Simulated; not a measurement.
# K2Sb4, a composed functional: a self-consistent calculation at fixed positions

Program: an electronic-structure code (development build), plane waves with its own PAW datasets. The cell is a known structure type with other elements put in, then strained and with its atoms displaced. It was generated, and needn't be a real material.

## Input

Lengths are in Å, energies in eV and positions fractional. Keys for the starting density, mixing and convergence are left out.

```yaml
crystal:
  lattice:
    - [4.371854, -0.001543, -0.002115]
    - [-0.001543, 4.365995, -0.002677]
    - [-0.004693, -0.00594, 9.69956]
  atoms:
    - { symbol: K, position: [0.252569, 0.219957, 0.26067] }
    - { symbol: K, position: [0.789726, 0.778374, 0.725686] }
    - { symbol: Sb, position: [0.733261, 0.214025, 0.998557] }
    - { symbol: Sb, position: [0.236643, 0.719559, 0.01088] }
    - { symbol: Sb, position: [0.238192, 0.275614, 0.61705] }
    - { symbol: Sb, position: [0.744928, 0.76048, 0.396052] }
kpoints:
  mp_grid: { grid: [4, 4, 2], shift: [0.5, 0.5, 0.0] }
magnetization:
  spin_polarized: false
scf:
  occupations: { method: fermi_dirac }
  lower_state_search: "off"
hamiltonian:
  pseudopotentials: { kind: paw }
  xc: { exchange: pbe, correlation: lyp }
basis:
  ecutwfc: 420
```

## Result

- Free energy: -28998.8747 eV per cell, -4833.1458 eV per atom (its zero depends on the PAW datasets)
- Energy extrapolated to zero smearing: -28998.7974 eV per cell
- Valence electrons: 78
- k-points at the start of the run: 16
- Spin: not polarised

Electrons near each atom are the smooth valence density's integral over a sphere (radii in Å: K 1.40, Sb 1.40). The spheres may overlap, only waves up to 11 Å⁻¹ are summed, and the values aren't ionic charges.

| Atom | Electrons |
|---|---|
| K 1 | 7.96 |
| K 2 | 7.97 |
| Sb 3 | 13.08 |
| Sb 4 | 13.08 |
| Sb 5 | 12.97 |
| Sb 6 | 12.96 |

Long-wave Fourier components of the smooth valence density, as its integral over the cell times exp(-iG·r), in electrons:

| h k l | d, Å | Re | Im |
|---|---|---|---|
| 0 0 1 | 9.700 | 4.68 | -0.02 |
| 0 0 2 | 4.850 | 14.7 | -2.93 |
| 1 0 0 | 4.372 | 1.76 | -0.19 |
| 0 1 0 | 4.366 | 1.70 | 0.22 |
| 1 0 -1 | 3.987 | -1.56 | -3.39 |
| 1 0 1 | 3.984 | 0.00 | 1.22 |
| 0 1 -1 | 3.983 | -1.55 | 0.38 |
| 0 1 1 | 3.979 | 3.23 | -2.63 |
| 1 0 -2 | 3.249 | 16.2 | 3.47 |
| 0 1 -2 | 3.247 | 13.0 | -0.55 |
| 1 0 2 | 3.246 | -19.0 | 0.42 |
| 0 1 2 | 3.243 | -16.1 | 3.93 |
| 0 0 3 | 3.233 | 30.9 | -2.32 |
| 1 -1 0 | 3.090 | 9.96 | 3.66 |

This state isn't known to be the ground state.
